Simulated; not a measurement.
# Ir3Sm3, PBE: a self-consistent calculation at fixed positions

Program: an electronic-structure code (development build), plane waves with its own PAW datasets. The cell is a known structure type with other elements put in, then strained and with its atoms displaced. It was generated, and needn't be a real material.

## Input

Lengths are in Å, energies in eV and positions fractional. Keys for the starting density, mixing and convergence are left out.

```yaml
crystal:
  lattice:
    - [5.294484, -0.028336, -0.002657]
    - [-0.017429, 3.329375, 0.020812]
    - [-1.988453, 0.059664, 7.563038]
  atoms:
    - { symbol: Ir, position: [0.267296, 0.464487, 0.32995] }
    - { symbol: Ir, position: [0.725146, 0.503899, 0.664082] }
    - { symbol: Sm, position: [0.224402, 0.990714, 0.662897] }
    - { symbol: Sm, position: [0.746418, 0.016809, 0.337427] }
    - { symbol: Ir, position: [0.514778, 0.479996, 0.001656] }
    - { symbol: Sm, position: [0.986947, 0.994704, 0.995648] }
kpoints:
  mp_grid: { grid: [4, 5, 3], shift: [0.0, 0.5, 0.0] }
magnetization:
  spin_polarized: false
scf:
  occupations: { method: fermi_dirac, width: 0.0857 }
  lower_state_search: "off"
hamiltonian:
  pseudopotentials: { kind: paw }
  xc: pbe
basis:
  ecutwfc: 420
```

## Result

- Free energy: -60528.7183 eV per cell, -10088.1197 eV per atom (its zero depends on the PAW datasets)
- Energy extrapolated to zero smearing: -60527.9214 eV per cell
- Valence electrons: 99
- k-points at the start of the run: 31
- Spin: not polarised

Electrons near each atom are the smooth valence density's integral over a sphere (radii in Å: Ir 1.40, Sm 1.40). The spheres may overlap, only waves up to 11 Å⁻¹ are summed, and the values aren't ionic charges.

| Atom | Electrons |
|---|---|
| Ir 1 | 15.74 |
| Ir 2 | 15.76 |
| Sm 3 | 13.78 |
| Sm 4 | 13.81 |
| Ir 5 | 15.74 |
| Sm 6 | 13.79 |

Long-wave Fourier components of the smooth valence density, as its integral over the cell times exp(-iG·r), in electrons:

| h k l | d, Å | Re | Im |
|---|---|---|---|
| 0 0 1 | 7.562 | -0.55 | -0.05 |
| 1 0 0 | 5.120 | -3.47 | 2.42 |
| 1 0 -1 | 4.852 | 2.37 | -0.09 |
| 1 0 1 | 3.812 | -3.66 | 3.19 |
| 0 0 2 | 3.781 | 0.82 | -0.11 |
| 1 0 -2 | 3.497 | -2.56 | 2.95 |
| 0 1 0 | 3.329 | -4.06 | -3.70 |
| 0 1 1 | 3.061 | -3.90 | 0.55 |
| 0 1 -1 | 3.033 | 3.01 | -0.16 |
| 1 -1 0 | 2.800 | 21.5 | -2.01 |
| 1 1 0 | 2.782 | 19.6 | 1.39 |
| 1 -1 -1 | 2.764 | -14.0 | -1.62 |
| 1 0 2 | 2.728 | 1.00 | 1.82 |
| 1 1 -1 | 2.726 | -13.1 | -1.54 |

This state isn't known to be the ground state.
